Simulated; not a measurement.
# Y2Pd4Sn2, PBE: a self-consistent calculation at fixed positions

Program: an electronic-structure code (development build), plane waves with its own PAW datasets. The cell is strained, with displaced atoms. It was generated, and needn't be a real material.

## Input

Lengths are in Å, energies in eV and positions fractional. Keys for the starting density, mixing and convergence are left out.

```yaml
crystal:
  lattice:
    - [-6.625501, 3.264605, 3.34252]
    - [3.294758, -0.038868, 3.345403]
    - [3.311758, 3.318488, -0.055868]
  atoms:
    - { symbol: "Y", position: [0.272707, 0.732651, 0.746251] }
    - { symbol: "Y", position: [0.755756, 0.265683, 0.231671] }
    - { symbol: Pd, position: [0.116978, 0.348116, 0.378086] }
    - { symbol: Pd, position: [0.6254, 0.898511, 0.835487] }
    - { symbol: Pd, position: [0.365927, 0.11999, 0.091679] }
    - { symbol: Pd, position: [0.857423, 0.600212, 0.646682] }
    - { symbol: Sn, position: [0.998052, 0.990673, 0.013988] }
    - { symbol: Sn, position: [0.497661, 0.47719, 0.493487] }
kpoints:
  mp_grid: { grid: [3, 5, 5], shift: [0.5, 0.5, 0.0] }
magnetization:
  spin_polarized: false
scf:
  occupations: { method: fermi_dirac }
  lower_state_search: "off"
hamiltonian:
  pseudopotentials: { kind: paw }
  xc: pbe
basis:
  ecutwfc: 420
```

## Result

- Free energy: -47643.4634 eV per cell, -5955.4329 eV per atom (its zero depends on the PAW datasets)
- Energy extrapolated to zero smearing: -47643.4000 eV per cell
- Valence electrons: 122
- k-points at the start of the run: 38
- Spin: not polarised

Electrons near each atom are the smooth valence density's integral over a sphere (radii in Å: Y 1.40, Pd 1.40, Sn 1.40). The spheres may overlap, only waves up to 11 Å⁻¹ are summed, and the values aren't ionic charges.

| Atom | Electrons |
|---|---|
| Y 1 | 9.06 |
| Y 2 | 9.09 |
| Pd 3 | 17.38 |
| Pd 4 | 17.44 |
| Pd 5 | 17.42 |
| Pd 6 | 17.40 |
| Sn 7 | 12.36 |
| Sn 8 | 12.40 |

Long-wave Fourier components of the smooth valence density, as the integral over the cell of the density times exp(-iG·r), in electrons:

| h k l | d, Å | Re | Im |
|---|---|---|---|
| 1 0 0 | 7.632 | -1.09 | 1.28 |
| 0 1 0 | 4.058 | 0.67 | -5.34 |
| 0 0 1 | 4.034 | 0.96 | 4.61 |
| 1 -1 -1 | 3.980 | -1.14 | -0.78 |
| 1 0 -1 | 3.887 | 10.0 | 3.00 |
| 1 -1 0 | 3.861 | 5.63 | -0.67 |
| 2 0 0 | 3.816 | 3.16 | 2.57 |
| 0 1 1 | 3.802 | 6.13 | 0.69 |
| 1 1 0 | 3.358 | -20.2 | -4.31 |
| 1 0 1 | 3.314 | -20.1 | -6.88 |
| 2 -1 -1 | 3.308 | -21.1 | -2.82 |
| 2 0 -1 | 3.082 | 0.94 | 8.50 |
| 2 -1 0 | 3.046 | 3.94 | -1.64 |
| 1 1 1 | 3.021 | -1.91 | -2.71 |

This state isn't known to be the ground state.
